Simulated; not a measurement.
# Ta2O7K2Sr, PBE: a self-consistent calculation at fixed positions

Program: an electronic-structure code (development build), plane waves with its own PAW datasets. The cell is a slab in vacuum. It was generated, and needn't be a real material.

## Input

Lengths are in Å, energies in eV and positions fractional. Keys for the starting density, mixing and convergence are left out.

```yaml
crystal:
  lattice:
    - [3.99755, 0.0, 0.0]
    - [-0.01432, 3.972243, 0.0]
    - [0.0, 0.0, 27.25622337]
  atoms:
    - { symbol: Ta, position: [0.688754, 0.717434, 0.57508803] }
    - { symbol: Ta, position: [0.705259, 0.728951, 0.42147911] }
    - { symbol: O, position: [0.724216, 0.74247, 0.35455141] }
    - { symbol: O, position: [0.690983, 0.725341, 0.64596774] }
    - { symbol: O, position: [0.702525, 0.721991, 0.50110562] }
    - { symbol: O, position: [0.203294, 0.712757, 0.43015129] }
    - { symbol: O, position: [0.722399, 0.22124, 0.43098598] }
    - { symbol: O, position: [0.16411, 0.719225, 0.57320613] }
    - { symbol: O, position: [0.697887, 0.224385, 0.57168438] }
    - { symbol: K, position: [0.260827, 0.245925, 0.34159547] }
    - { symbol: K, position: [0.14974, 0.198803, 0.65840454] }
    - { symbol: Sr, position: [0.201017, 0.225613, 0.50033582] }
kpoints:
  mp_grid: { grid: [5, 5, 1], shift: [0.0, 0.0, 0.0] }
magnetization:
  spin_polarized: false
scf:
  occupations: { method: fermi_dirac }
hamiltonian:
  pseudopotentials: { kind: paw }
  xc: pbe
basis:
  ecutwfc: 420
```

## Result

- Free energy: -30471.0783 eV per cell, -2539.2565 eV per atom (its zero depends on the PAW datasets)
- Energy extrapolated to zero smearing: -30471.0772 eV per cell
- Valence electrons: 96
- k-points at the start of the run: 13
- Spin: not polarised

Electrons near each atom are the smooth valence density's integral over a sphere (radii in Å: Ta 1.40, O 0.95, K 1.40, Sr 1.40). The spheres may overlap, only waves up to 11 Å⁻¹ are summed, and the values aren't ionic charges.

| Atom | Electrons |
|---|---|
| Ta 1 | 12.01 |
| Ta 2 | 11.97 |
| O 3 | 5.73 |
| O 4 | 5.65 |
| O 5 | 5.76 |
| O 6 | 5.78 |
| O 7 | 5.79 |
| O 8 | 5.80 |
| O 9 | 5.80 |
| K 10 | 7.84 |
| K 11 | 7.85 |
| Sr 12 | 8.04 |

Long-wave Fourier components of the smooth valence density, as the integral over the cell of the density times exp(-iG·r), in electrons:

| h k l | d, Å | Re | Im |
|---|---|---|---|
| 0 0 1 | 27.256 | -77.3 | 0.09 |
| 0 0 2 | 13.628 | 34.5 | -0.15 |
| 0 0 3 | 9.085 | 4.20 | 0.20 |
| 0 0 4 | 6.814 | -19.2 | -0.28 |
| 0 0 5 | 5.451 | 13.3 | 0.39 |
| 0 0 6 | 4.543 | -4.00 | -0.43 |
| 1 0 0 | 3.998 | -3.04 | 14.5 |
| 0 1 0 | 3.972 | -2.15 | 13.8 |
| 1 0 1 | 3.955 | 2.31 | -11.3 |
| 1 0 -1 | 3.955 | 3.60 | -16.1 |
| 0 1 1 | 3.931 | 2.23 | -12.4 |
| 0 1 -1 | 3.931 | 2.41 | -14.0 |
| 0 0 7 | 3.894 | 5.15 | 0.33 |
| 1 0 2 | 3.836 | -1.68 | 7.87 |

This state isn't known to be the ground state.
